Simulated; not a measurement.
# Sb4Ag2Ce2, PBE: a self-consistent calculation at fixed positions

Program: an electronic-structure code (development build), plane waves with its own PAW datasets. The cell is strained, with displaced atoms. It was generated, and needn't be a real material.

## Input

Lengths are in Å, energies in eV and positions fractional. Keys for the starting density, mixing and convergence are left out.

```yaml
crystal:
  lattice:
    - [4.348612, 0.115677, -0.080678]
    - [0.115677, 4.387598, 0.008621]
    - [-0.198214, 0.021181, 10.96111]
  atoms:
    - { symbol: Sb, position: [0.753316, 0.290183, 0.989586] }
    - { symbol: Sb, position: [0.204535, 0.786945, 0.053495] }
    - { symbol: Ag, position: [0.861083, 0.359851, 0.49494] }
    - { symbol: Ag, position: [0.309588, 0.75494, 0.486706] }
    - { symbol: Sb, position: [0.230231, 0.180255, 0.705813] }
    - { symbol: Sb, position: [0.792499, 0.721588, 0.30197] }
    - { symbol: Ce, position: [0.288272, 0.31727, 0.220036] }
    - { symbol: Ce, position: [0.74606, 0.792224, 0.751861] }
kpoints:
  mp_grid: { grid: [4, 4, 2], shift: [0.5, 0.0, 0.0] }
magnetization:
  spin_polarized: false
scf:
  occupations: { method: fermi_dirac }
  lower_state_search: "off"
hamiltonian:
  pseudopotentials: { kind: paw }
  xc: pbe
basis:
  ecutwfc: 420
```

## Result

- Free energy: -54272.5519 eV per cell, -6784.0690 eV per atom (its zero depends on the PAW datasets)
- Energy extrapolated to zero smearing: -54272.3336 eV per cell
- Valence electrons: 122
- k-points at the start of the run: 16
- Spin: not polarised

Electrons near each atom are the smooth valence density's integral over a sphere (radii in Å: Sb 1.40, Ag 1.40, Ce 1.40). The spheres may overlap, only waves up to 11 Å⁻¹ are summed, and the values aren't ionic charges.

| Atom | Electrons |
|---|---|
| Sb 1 | 13.09 |
| Sb 2 | 13.23 |
| Ag 3 | 18.09 |
| Ag 4 | 18.02 |
| Sb 5 | 13.30 |
| Sb 6 | 13.27 |
| Ce 7 | 9.52 |
| Ce 8 | 9.40 |

Long-wave Fourier components of the smooth valence density, as its integral over the cell times exp(-iG·r), in electrons:

| h k l | d, Å | Re | Im |
|---|---|---|---|
| 0 0 1 | 10.955 | -15.2 | -5.50 |
| 0 0 2 | 5.478 | 17.7 | -4.39 |
| 0 1 0 | 4.383 | -7.90 | 4.83 |
| 1 0 0 | 4.342 | 10.2 | -2.28 |
| 1 0 -1 | 4.088 | -4.80 | 2.69 |
| 0 1 1 | 4.077 | 19.8 | 4.50 |
| 0 1 -1 | 4.062 | -4.64 | -16.0 |
| 1 0 1 | 3.986 | -0.35 | 0.96 |
| 0 0 3 | 3.652 | 0.12 | -13.7 |
| 1 0 -2 | 3.465 | 23.5 | 0.97 |
| 0 1 2 | 3.431 | -17.6 | -4.31 |
| 0 1 -2 | 3.413 | -3.45 | 4.86 |
| 1 0 2 | 3.343 | -14.1 | -0.03 |
| 1 1 0 | 3.170 | 6.85 | -19.9 |

This state isn't known to be the ground state.
